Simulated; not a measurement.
# FeF6Rb2K, a composed functional +U: a self-consistent calculation at fixed positions

Program: an electronic-structure code (development build), plane waves with its own PAW datasets. The cell is a slab in vacuum. It was generated, and needn't be a real material.

## Input

Lengths are in Å, energies in eV and positions fractional. Keys for the starting density, mixing and convergence are left out.

```yaml
crystal:
  lattice:
    - [6.146438, 0.0, 0.0]
    - [-3.009626, -5.317902, 0.0]
    - [0.0, 0.0, 18.177842]
  atoms:
    - { symbol: Fe, position: [0.178169, 0.900576, 0.112662] }
    - { symbol: F, position: [0.275576, 0.180484, 0.051042] }
    - { symbol: F, position: [0.409536, 0.016712, 0.163775] }
    - { symbol: F, position: [0.974851, 0.591755, 0.162009] }
    - { symbol: F, position: [0.852096, 0.734523, 0.037018] }
    - { symbol: F, position: [0.986522, 0.00536, 0.16152] }
    - { symbol: F, position: [0.256347, 0.734651, 0.048285] }
    - { symbol: Rb, position: [0.473967, 0.56537, 0.17993] }
    - { symbol: Rb, position: [0.770923, 0.207816, 0.023481] }
    - { symbol: K, position: [0.813937, 0.244888, 0.256396] }
kpoints:
  mp_grid: { grid: [4, 4, 1], shift: [0.0, 0.5, 0.0] }
magnetization:
  spin_polarized: true
scf:
  occupations: { method: cold, width: 0.1149 }
hamiltonian:
  pseudopotentials: { kind: paw }
  xc: { exchange: r2scan, correlation: pbesol }
  hubbard:
    projectors: all-electron-ortho-atomic
    sites: [{ species: Fe, l: d, u_eff: 5.4 }]
basis:
  ecutwfc: 500
```

## Result

- Free energy: -17477.0063 eV per cell, -1747.7006 eV per atom (its zero depends on the PAW datasets)
- Energy extrapolated to zero smearing: -17477.0063 eV per cell
- Valence electrons: 85
- k-points at the start of the run: 8
- Spin: collinear
- Total spin moment of the cell: about 5.0 μB

Electrons near each atom are the smooth valence density's integral over a sphere (radii in Å: Fe 1.40, F 0.96, Rb 1.40, K 1.40). The spheres may overlap, only waves up to 11 Å⁻¹ are summed, and the values aren't ionic charges. The spin moments are the program's own, from other spheres that don't overlap.

| Atom | Electrons | Spin moment, μB |
|---|---|---|
| Fe 1 | 18.01 | 3.60 |
| F 2 | 6.77 | 0.10 |
| F 3 | 7.04 | 0.11 |
| F 4 | 6.79 | 0.05 |
| F 5 | 6.72 | 0.04 |
| F 6 | 6.80 | 0.06 |
| F 7 | 6.81 | 0.12 |
| Rb 8 | 7.44 | 0.00 |
| Rb 9 | 7.44 | 0.00 |
| K 10 | 7.82 | 0.00 |

Eigenvalues of the Hubbard occupation matrices (spin up; spin down):

- Fe 1 3d: 0.99 0.99 0.99 0.99 0.99; 0.08 0.08 0.10 0.19 0.21

Long-wave Fourier components of the smooth valence density, as its integral over the cell times exp(-iG·r), in electrons:

| h k l | d, Å | Re | Im |
|---|---|---|---|
| 0 0 1 | 18.178 | 55.6 | -51.8 |
| 0 0 2 | 9.089 | 5.17 | -52.9 |
| 0 0 3 | 6.059 | -14.0 | -22.9 |
| 1 0 0 | 5.349 | 13.5 | -10.1 |
| 0 1 0 | 5.318 | 16.1 | 7.30 |
| 1 -1 0 | 5.294 | -8.77 | -19.6 |
| 1 0 1 | 5.132 | 3.21 | -19.7 |
| 1 0 -1 | 5.132 | 15.2 | -3.95 |
| 0 1 1 | 5.104 | 16.3 | 0.44 |
| 0 1 -1 | 5.104 | 9.26 | 19.0 |
| 1 -1 1 | 5.083 | -13.8 | -11.5 |
| 1 -1 -1 | 5.083 | 7.74 | -23.2 |
| 1 0 2 | 4.610 | -15.9 | -15.1 |
| 1 0 -2 | 4.610 | 20.0 | 2.45 |

This state isn't known to be the ground state.
